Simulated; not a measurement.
# Ni2C2O6, PBEsol: a self-consistent calculation at fixed positions

Program: an electronic-structure code (development build), plane waves with its own PAW datasets. The cell matches entry 1548823 of the Crystallography Open Database, at 1.027 times its volume per atom.

## Input

Lengths are in Å, energies in eV and positions fractional. Keys for the starting density, mixing and convergence are left out.

```yaml
crystal:
  lattice:
    - [2.32610627, 1.34297493, 4.95481769]
    - [-2.32610627, 1.34297493, 4.95481769]
    - [0.0, -2.68595996, 4.95481769]
  atoms:
    - { symbol: Ni, position: [0.0, 0.0, 0.0] }
    - { symbol: Ni, position: [0.5, 0.5, 0.5] }
    - { symbol: C, position: [0.25, 0.25, 0.25] }
    - { symbol: C, position: [0.75, 0.75, 0.75] }
    - { symbol: O, position: [0.9701, 0.25, 0.5299] }
    - { symbol: O, position: [0.5299, 0.9701, 0.25] }
    - { symbol: O, position: [0.25, 0.5299, 0.9701] }
    - { symbol: O, position: [0.0299, 0.75, 0.4701] }
    - { symbol: O, position: [0.4701, 0.0299, 0.75] }
    - { symbol: O, position: [0.75, 0.4701, 0.0299] }
kpoints:
  mp_grid: { grid: [5, 5, 5], shift: [0.5, 0.5, 0.5] }
magnetization:
  spin_polarized: false
scf:
  occupations: { method: fermi_dirac }
  lower_state_search: "off"
hamiltonian:
  pseudopotentials: { kind: paw }
  xc: pbesol
basis:
  ecutwfc: 420
```

## Result

- Free energy: -15463.2786 eV per cell, -1546.3279 eV per atom (its zero depends on the PAW datasets)
- Energy extrapolated to zero smearing: -15463.1309 eV per cell
- Valence electrons: 80
- k-points at the start of the run: 19
- Spin: not polarised

Electrons near each atom are the smooth valence density's integral over a sphere (radii in Å: Ni 1.38, C 1.06, O 0.95). The spheres may overlap, only waves up to 11 Å⁻¹ are summed, and the values aren't ionic charges.

| Atom | Electrons |
|---|---|
| Ni 1 | 17.53 |
| Ni 2 | 17.53 |
| C 3 | 5.75 |
| C 4 | 5.75 |
| O 5 | 5.90 |
| O 6 | 5.90 |
| O 7 | 5.90 |
| O 8 | 5.90 |
| O 9 | 5.90 |
| O 10 | 5.90 |

Long-wave Fourier components of the smooth valence density, as its integral over the cell times exp(-iG·r), in electrons:

| h k l | d, Å | Re | Im |
|---|---|---|---|
| 1 0 1 | 3.542 | 18.2 | 0.00 |
| 0 1 1 | 3.542 | 18.2 | 0.00 |
| 1 1 0 | 3.542 | 18.2 | 0.00 |
| 1 1 2 | 2.732 | 34.5 | 0.00 |
| 1 2 1 | 2.732 | 34.5 | 0.00 |
| 2 1 1 | 2.732 | 34.5 | 0.00 |
| 2 2 2 | 2.477 | -1.63 | 0.00 |
| 0 1 -1 | 2.326 | 16.9 | 0.00 |
| 1 0 -1 | 2.326 | 16.9 | 0.00 |
| 1 -1 0 | 2.326 | 16.9 | 0.00 |
| 1 0 2 | 2.106 | 14.9 | 0.00 |
| 0 1 2 | 2.106 | -14.9 | 0.00 |
| 2 0 1 | 2.106 | -14.9 | 0.00 |
| 1 2 0 | 2.106 | -14.9 | 0.00 |

This state isn't known to be the ground state.
